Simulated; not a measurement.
# Gd4Mo4C6, PBE: a self-consistent calculation at fixed positions

Program: an electronic-structure code (development build), plane waves with its own PAW datasets. The cell is disordered. It was generated, and needn't be a real material.

## Input

Lengths are in Å, energies in eV and positions fractional. Keys for the starting density, mixing and convergence are left out.

```yaml
crystal:
  lattice:
    - [5.560044, -0.302066, 1.663707]
    - [0.628565, 6.894717, -0.594875]
    - [0.663475, -0.219402, 6.171252]
  atoms:
    - { symbol: Gd, position: [0.429293, 0.097636, 0.4936] }
    - { symbol: Gd, position: [0.085555, 0.458672, 0.500622] }
    - { symbol: Gd, position: [0.2524, 0.081202, 0.04342] }
    - { symbol: Gd, position: [0.924554, 0.697982, 0.007224] }
    - { symbol: Mo, position: [0.626025, 0.486656, 0.397834] }
    - { symbol: Mo, position: [0.591757, 0.749646, 0.761216] }
    - { symbol: Mo, position: [0.76897, 0.13486, 0.998011] }
    - { symbol: Mo, position: [0.485368, 0.459415, 0.031703] }
    - { symbol: C, position: [0.102739, 0.754461, 0.309338] }
    - { symbol: C, position: [0.015906, 0.91992, 0.701419] }
    - { symbol: C, position: [0.854671, 0.216115, 0.357184] }
    - { symbol: C, position: [0.201054, 0.386237, 0.881255] }
    - { symbol: C, position: [0.413574, 0.826898, 0.207205] }
    - { symbol: C, position: [0.867212, 0.96019, 0.32992] }
kpoints:
  mp_grid: { grid: [4, 3, 3], shift: [0.5, 0.5, 0.0] }
magnetization:
  spin_polarized: false
scf:
  occupations: { method: fermi_dirac }
  lower_state_search: "off"
hamiltonian:
  pseudopotentials: { kind: paw }
  xc: pbe
basis:
  ecutwfc: 420
```

## Result

- Free energy: -58616.6354 eV per cell, -4186.9025 eV per atom (its zero depends on the PAW datasets)
- Energy extrapolated to zero smearing: -58615.2669 eV per cell
- Valence electrons: 152
- k-points at the start of the run: 18
- Spin: not polarised

Electrons near each atom are the smooth valence density's integral over a sphere (radii in Å: Gd 1.40, Mo 1.40, C 1.06). The spheres may overlap, only waves up to 11 Å⁻¹ are summed, and the values aren't ionic charges.

| Atom | Electrons |
|---|---|
| Gd 1 | 16.05 |
| Gd 2 | 16.04 |
| Gd 3 | 16.19 |
| Gd 4 | 16.10 |
| Mo 5 | 12.66 |
| Mo 6 | 12.51 |
| Mo 7 | 12.52 |
| Mo 8 | 12.67 |
| C 9 | 3.48 |
| C 10 | 3.40 |
| C 11 | 3.69 |
| C 12 | 3.44 |
| C 13 | 3.51 |
| C 14 | 3.56 |

Long-wave Fourier components of the smooth valence density, as its integral over the cell times exp(-iG·r), in electrons:

| h k l | d, Å | Re | Im |
|---|---|---|---|
| 0 1 0 | 6.895 | -3.25 | -3.53 |
| 0 0 1 | 5.678 | 11.4 | -9.40 |
| 1 0 0 | 5.346 | -6.81 | 0.54 |
| 1 0 1 | 4.989 | 2.78 | 3.87 |
| 0 1 -1 | 4.678 | 20.0 | 7.02 |
| 1 1 0 | 4.349 | -15.9 | 1.29 |
| 1 -1 1 | 4.152 | 6.76 | -3.23 |
| 0 1 1 | 4.138 | 1.24 | 8.89 |
| 1 -1 0 | 4.110 | 7.54 | -16.0 |
| 1 1 1 | 3.941 | 15.4 | -8.38 |
| 0 2 0 | 3.447 | 15.0 | -17.9 |
| 1 0 -1 | 3.300 | 5.96 | 5.57 |
| 0 2 -1 | 3.124 | -13.8 | -3.73 |
| 1 1 -1 | 3.110 | 11.4 | 13.9 |

This state isn't known to be the ground state.
